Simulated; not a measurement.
# Mg2Mo2N4, PBE with spin-orbit coupling: a self-consistent calculation at fixed positions

Program: an electronic-structure code (development build), plane waves with its own PAW datasets. The cell is strained, with displaced atoms. It was generated, and needn't be a real material.

## Input

Lengths are in Å, energies in eV and positions fractional. Keys for the starting density, mixing and convergence are left out.

```yaml
crystal:
  lattice:
    - [2.999135, 0.013331, -0.000856]
    - [-1.488017, 2.570496, -0.00482]
    - [-0.003103, -0.021965, 10.742691]
  atoms:
    - { symbol: Mg, position: [0.999683, 0.00646, 0.989031] }
    - { symbol: Mg, position: [0.973153, 0.959399, 0.495494] }
    - { symbol: Mo, position: [0.322891, 0.671879, 0.755926], spin: 2, spin_axis: [-0.00029, -0.00204, 1.0] }
    - { symbol: Mo, position: [0.687896, 0.368054, 0.245383], spin: 2, spin_axis: [-0.00029, -0.00204, 1.0] }
    - { symbol: "N", position: [0.33275, 0.674943, 0.130468] }
    - { symbol: "N", position: [0.655618, 0.366727, 0.634845] }
    - { symbol: "N", position: [0.337428, 0.657673, 0.350416] }
    - { symbol: "N", position: [0.694005, 0.319411, 0.868444] }
kpoints:
  mp_grid: { grid: [7, 7, 2], shift: [0.5, 0.5, 0.5] }
magnetization:
  noncollinear: true
  spin_orbit: true
scf:
  occupations: { method: fermi_dirac }
hamiltonian:
  pseudopotentials: { kind: paw_fr }
  xc: pbe
basis:
  ecutwfc: 420
```

## Result

- Free energy: -15303.9814 eV per cell, -1912.9977 eV per atom (its zero depends on the PAW datasets)
- Energy extrapolated to zero smearing: -15303.9731 eV per cell
- Valence electrons: 68
- k-points at the start of the run: 98
- Spin: spinor wavefunctions, with every site's spin moment under 0.01 μB

Electrons near each atom are the smooth valence density's integral over a sphere (radii in Å: Mg 1.40, Mo 1.40, N 1.02). The spheres may overlap, only waves up to 11 Å⁻¹ are summed, and the values aren't ionic charges.

| Atom | Electrons |
|---|---|
| Mg 1 | 9.49 |
| Mg 2 | 9.25 |
| Mo 3 | 13.12 |
| Mo 4 | 13.28 |
| N 5 | 4.98 |
| N 6 | 4.93 |
| N 7 | 5.06 |
| N 8 | 5.07 |

Long-wave Fourier components of the smooth valence density, as the integral over the cell of the density times exp(-iG·r), in electrons:

| h k l | d, Å | Re | Im |
|---|---|---|---|
| 0 0 1 | 10.743 | 1.40 | 0.11 |
| 0 0 2 | 5.371 | -7.89 | 1.67 |
| 0 0 3 | 3.581 | -1.06 | 1.83 |
| 0 0 4 | 2.686 | 14.8 | 1.25 |
| 1 0 0 | 2.602 | 2.03 | 1.48 |
| 1 -1 0 | 2.582 | 0.95 | -0.70 |
| 0 1 0 | 2.577 | -0.63 | 2.57 |
| 1 0 -1 | 2.531 | -3.53 | -1.35 |
| 1 0 1 | 2.528 | 3.99 | -0.89 |
| 1 -1 1 | 2.511 | -4.73 | 0.88 |
| 1 -1 -1 | 2.510 | 1.71 | 2.02 |
| 0 1 -1 | 2.508 | 3.09 | -3.35 |
| 0 1 1 | 2.504 | -2.14 | -0.46 |
| 1 0 -2 | 2.344 | 17.6 | -0.41 |

This state isn't known to be the ground state.
